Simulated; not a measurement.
# HoFe5, PBE +U: a self-consistent calculation at fixed positions

Program: an electronic-structure code (development build), plane waves with its own PAW datasets. The cell is strained, with displaced atoms. It was generated, and needn't be a real material.

## Input

Lengths are in Å, energies in eV and positions fractional. Keys for the starting density, mixing and convergence are left out.

```yaml
crystal:
  lattice:
    - [2.540776, 4.332767, -0.098164]
    - [-2.50456, 4.311858, -0.076976]
    - [-0.017875, -0.085305, 4.199141]
  atoms:
    - { symbol: Ho, position: [0.991347, 0.033788, 0.00601], spin: 4.0 }
    - { symbol: Fe, position: [0.31863, 0.334237, 0.002933], spin: 4.0 }
    - { symbol: Fe, position: [0.640713, 0.672045, 0.029997], spin: 4.0 }
    - { symbol: Fe, position: [0.494902, 0.476909, 0.468621], spin: 4.0 }
    - { symbol: Fe, position: [0.552157, 0.933711, 0.496082], spin: 4.0 }
    - { symbol: Fe, position: [0.024276, 0.502626, 0.50683], spin: 4.0 }
kpoints:
  mp_grid: { grid: [4, 4, 4], shift: [0.0, 0.5, 0.5] }
magnetization:
  spin_polarized: true
scf:
  occupations: { method: fermi_dirac }
hamiltonian:
  pseudopotentials: { kind: paw }
  xc: pbe
  hubbard:
    projectors: all-electron-ortho-atomic
    sites: [{ species: Ho, l: f, u_eff: 4.68 }]
basis:
  ecutwfc: 420
```

## Result

- Free energy: -33720.4718 eV per cell, -5620.0786 eV per atom (its zero depends on the PAW datasets)
- Energy extrapolated to zero smearing: -33720.3595 eV per cell
- Valence electrons: 101
- k-points at the start of the run: 32
- Spin: collinear
- Total spin moment of the cell: about 6.4 μB

Electrons near each atom are the smooth valence density's integral over a sphere (radii in Å: Ho 1.40, Fe 1.40). The spheres may overlap, only waves up to 11 Å⁻¹ are summed, and the values aren't ionic charges. The spin moments are the program's own, from other spheres that don't overlap.

| Atom | Electrons | Spin moment, μB |
|---|---|---|
| Ho 1 | 18.83 | -4.16 |
| Fe 2 | 15.75 | 2.31 |
| Fe 3 | 15.82 | 2.24 |
| Fe 4 | 15.85 | 2.17 |
| Fe 5 | 15.86 | 2.03 |
| Fe 6 | 15.83 | 2.17 |

Eigenvalues of the Hubbard occupation matrices (spin up; spin down):

- Ho 1 4f: 0.01 0.01 0.01 0.01 1.00 1.00 1.00; 1.00 1.00 1.00 1.00 1.00 1.00 1.00

Long-wave Fourier components of the smooth valence density, as its integral over the cell times exp(-iG·r), in electrons:

| h k l | d, Å | Re | Im |
|---|---|---|---|
| 1 0 0 | 4.372 | -10.7 | 0.94 |
| 0 1 0 | 4.341 | -11.6 | 0.53 |
| 1 1 0 | 4.319 | -10.1 | -0.54 |
| 0 0 1 | 4.196 | 2.94 | -5.75 |
| 1 1 -1 | 3.073 | 15.8 | -4.10 |
| 1 0 -1 | 3.070 | 10.8 | -6.61 |
| 0 1 -1 | 3.038 | 12.8 | -8.17 |
| 0 1 1 | 2.997 | 15.5 | -3.90 |
| 1 0 1 | 2.987 | 13.8 | 1.40 |
| 1 1 1 | 2.951 | 12.2 | -7.89 |
| 1 -1 0 | 2.522 | 24.0 | 13.2 |
| 2 1 0 | 2.510 | 21.6 | 2.23 |
| 1 2 0 | 2.492 | 22.4 | -12.4 |
| 2 1 -1 | 2.192 | 36.2 | 5.34 |

This state isn't known to be the ground state. An open f shell has many self-consistent states, and a run often ends in a higher one.
